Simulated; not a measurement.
# O, PBE: a self-consistent calculation at fixed positions

Program: an electronic-structure code (development build), plane waves with its own PAW datasets. The system is an isolated atom, molecule or cluster in a periodic box.

## Input

Lengths are in Å, energies in eV and positions fractional. Keys for the starting density, mixing and convergence are left out.

```yaml
crystal:
  lattice:
    - [7.56818, 0.0, 0.0]
    - [0.0, 5.250291, 0.0]
    - [0.0, 0.0, 5.463548]
  atoms:
    - { symbol: O, position: [0.432046, 0.386016, 0.873745] }
kpoints:
  mp_grid: { grid: [1, 1, 1], shift: [0.0, 0.0, 0.0] }
magnetization:
  spin_polarized: false
scf:
  occupations: { method: fermi_dirac }
  lower_state_search: "off"
hamiltonian:
  pseudopotentials: { kind: paw }
  xc: pbe
basis:
  ecutwfc: 420
```

## Result

- Free energy: -560.3152 eV per cell, -560.3152 eV per atom (its zero depends on the PAW datasets)
- Energy extrapolated to zero smearing: -560.1242 eV per cell
- Valence electrons: 6
- k-points at the start of the run: 1
- Spin: not polarised

Electrons near each atom are the smooth valence density's integral over a sphere (radii in Å: O 0.95). The spheres may overlap, only waves up to 11 Å⁻¹ are summed, and the values aren't ionic charges.

| Atom | Electrons |
|---|---|
| O 1 | 5.01 |

Long-wave Fourier components of the smooth valence density, as its integral over the cell times exp(-iG·r), in electrons:

| h k l | d, Å | Re | Im |
|---|---|---|---|
| 1 0 0 | 7.568 | -5.13 | -2.34 |
| 0 0 1 | 5.463 | 3.75 | 3.81 |
| 0 1 0 | 5.250 | -3.99 | -3.47 |
| 1 0 1 | 4.430 | -1.73 | -4.73 |
| 1 0 -1 | 4.430 | -4.71 | 1.81 |
| 1 1 0 | 4.314 | 2.07 | 4.55 |
| 1 -1 0 | 4.314 | 4.79 | -1.42 |
| 0 1 1 | 3.786 | -0.29 | -4.74 |
| 0 1 -1 | 3.786 | -4.73 | 0.36 |
| 2 0 0 | 3.784 | 3.11 | 3.57 |
| 1 1 1 | 3.386 | -1.61 | 4.19 |
| 1 1 -1 | 3.386 | 4.22 | 1.54 |
| 1 -1 1 | 3.386 | 3.93 | 2.17 |
| 1 -1 -1 | 3.386 | 2.11 | -3.97 |

This state isn't known to be the ground state.
